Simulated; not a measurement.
# SbO2Dy2, a composed functional: a self-consistent calculation at fixed positions

Program: an electronic-structure code (development build), plane waves with its own PAW datasets. The cell is a known structure type with other elements put in, at an estimated volume. It was generated, and needn't be a real material.

## Input

Lengths are in Å, energies in eV and positions fractional. Keys for the starting density, mixing and convergence are left out.

```yaml
crystal:
  lattice:
    - [0.0, 3.887361, 0.0]
    - [3.887361, 0.0, 0.0]
    - [1.94368, 1.94368, -6.144534]
  atoms:
    - { symbol: Sb, position: [0.0, 0.0, 0.0] }
    - { symbol: O, position: [0.25, 0.75, 0.5] }
    - { symbol: O, position: [0.75, 0.25, 0.5] }
    - { symbol: Dy, position: [0.33839, 0.33839, 0.32322] }
    - { symbol: Dy, position: [0.66161, 0.66161, 0.67678] }
kpoints:
  mp_grid: { grid: [5, 5, 3], shift: [0.0, 0.0, 0.5] }
magnetization:
  spin_polarized: false
scf:
  occupations: { method: fermi_dirac }
  lower_state_search: standard
hamiltonian:
  pseudopotentials: { kind: paw }
  xc: { exchange: r2scan, correlation: pbe }
basis:
  ecutwfc: 500
```

## Result

- Free energy: -28868.6440 eV per cell, -5773.7288 eV per atom (its zero depends on the PAW datasets)
- Energy extrapolated to zero smearing: -28868.4170 eV per cell
- Valence electrons: 67
- k-points at the start of the run: 38 (the crystal's symmetry wasn't imposed)
- Spin: not polarised

Electrons near each atom are the smooth valence density's integral over a sphere (radii in Å: Sb 1.40, O 0.95, Dy 1.40). The spheres may overlap, only waves up to 11 Å⁻¹ are summed, and the values aren't ionic charges.

| Atom | Electrons |
|---|---|
| Sb 1 | 13.11 |
| O 2 | 5.81 |
| O 3 | 5.81 |
| Dy 4 | 17.93 |
| Dy 5 | 17.93 |

Long-wave Fourier components of the smooth valence density, as its integral over the cell times exp(-iG·r), in electrons:

| h k l | d, Å | Re | Im |
|---|---|---|---|
| 0 0 1 | 6.144 | -13.8 | 0.00 |
| 0 1 0 | 3.706 | -4.63 | 0.01 |
| 1 0 0 | 3.706 | -4.63 | -0.01 |
| 0 1 1 | 3.706 | -4.63 | 0.01 |
| 1 0 1 | 3.706 | -4.63 | -0.01 |
| 0 0 2 | 3.072 | 2.80 | 0.00 |
| 0 1 -1 | 2.820 | 32.3 | -0.02 |
| 1 0 -1 | 2.820 | 32.3 | 0.02 |
| 0 1 2 | 2.820 | 32.3 | -0.02 |
| 1 0 2 | 2.820 | 32.3 | 0.02 |
| 1 -1 0 | 2.749 | 23.1 | 0.05 |
| 1 1 1 | 2.749 | 23.1 | 0.00 |
| 1 1 0 | 2.509 | 5.77 | 0.00 |
| 1 -1 1 | 2.509 | 5.77 | -0.01 |

This state isn't known to be the ground state.
